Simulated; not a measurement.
# Rb2MoCl7Na, r2SCAN: a self-consistent calculation at fixed positions

Program: an electronic-structure code (development build), plane waves with its own PAW datasets. The cell is a crystal's, with a point defect. It was generated, and needn't be a real material.

## Input

Lengths are in Å, energies in eV and positions fractional. Keys for the starting density, mixing and convergence are left out.

```yaml
crystal:
  lattice:
    - [0.013553, 5.315129, 5.312392]
    - [5.357594, -0.011972, 5.337917]
    - [5.358505, 5.341565, -0.012883]
  atoms:
    - { symbol: Rb, position: [0.764703, 0.741908, 0.746828] }
    - { symbol: Rb, position: [0.253308, 0.246211, 0.241512] }
    - { symbol: Mo, position: [0.486375, 0.493255, 0.508198] }
    - { symbol: Cl, position: [0.246266, 0.761662, 0.74108] }
    - { symbol: Cl, position: [0.73972, 0.243195, 0.736772] }
    - { symbol: Cl, position: [0.750453, 0.260531, 0.260783] }
    - { symbol: Cl, position: [0.283879, 0.70089, 0.276931] }
    - { symbol: Cl, position: [0.739081, 0.722838, 0.257083] }
    - { symbol: Cl, position: [0.269026, 0.273826, 0.723747] }
    - { symbol: Na, position: [0.009245, 0.989777, 0.991787] }
    - { symbol: Cl, position: [0.96246, 0.029575, 0.326425] }
kpoints:
  mp_grid: { grid: [3, 3, 3], shift: [0.5, 0.0, 0.0] }
magnetization:
  spin_polarized: false
scf:
  occupations: { method: fermi_dirac, width: 0.1311 }
  lower_state_search: "off"
hamiltonian:
  pseudopotentials: { kind: paw }
  xc: r2scan
total_charge: -2
basis:
  ecutwfc: 500
```

## Result

- Free energy: -20594.8445 eV per cell, -1872.2586 eV per atom (its zero depends on the PAW datasets)
- Energy extrapolated to zero smearing: -20594.7298 eV per cell
- Valence electrons: 92
- k-points at the start of the run: 14
- Spin: not polarised

Electrons near each atom are the smooth valence density's integral over a sphere (radii in Å: Rb 1.40, Mo 1.40, Cl 1.28, Na 1.40). The spheres may overlap, only waves up to 11 Å⁻¹ are summed, and the values aren't ionic charges.

| Atom | Electrons |
|---|---|
| Rb 1 | 7.47 |
| Rb 2 | 7.47 |
| Mo 3 | 12.88 |
| Cl 4 | 6.28 |
| Cl 5 | 6.29 |
| Cl 6 | 6.96 |
| Cl 7 | 6.42 |
| Cl 8 | 6.28 |
| Cl 9 | 6.37 |
| Na 10 | 8.35 |
| Cl 11 | 7.02 |

Long-wave Fourier components of the smooth valence density, as its integral over the cell times exp(-iG·r), in electrons:

| h k l | d, Å | Re | Im |
|---|---|---|---|
| 0 0 1 | 6.181 | -9.98 | -4.05 |
| 0 1 0 | 6.179 | -1.84 | -1.23 |
| 1 1 1 | 6.160 | -11.2 | -5.80 |
| 1 0 0 | 6.140 | -0.32 | -0.13 |
| 0 1 1 | 5.351 | 14.2 | -1.31 |
| 1 0 1 | 5.334 | 16.5 | -2.99 |
| 1 1 0 | 5.332 | 23.1 | 2.70 |
| 0 1 -1 | 3.785 | 17.3 | 3.14 |
| 1 1 2 | 3.783 | 15.6 | 6.63 |
| 1 2 1 | 3.781 | 15.6 | 1.88 |
| 1 -1 0 | 3.773 | 22.8 | 1.41 |
| 1 0 -1 | 3.772 | 15.2 | 3.20 |
| 2 1 1 | 3.757 | 17.3 | -3.75 |
| 0 1 2 | 3.227 | -3.82 | 4.72 |

This state isn't known to be the ground state.
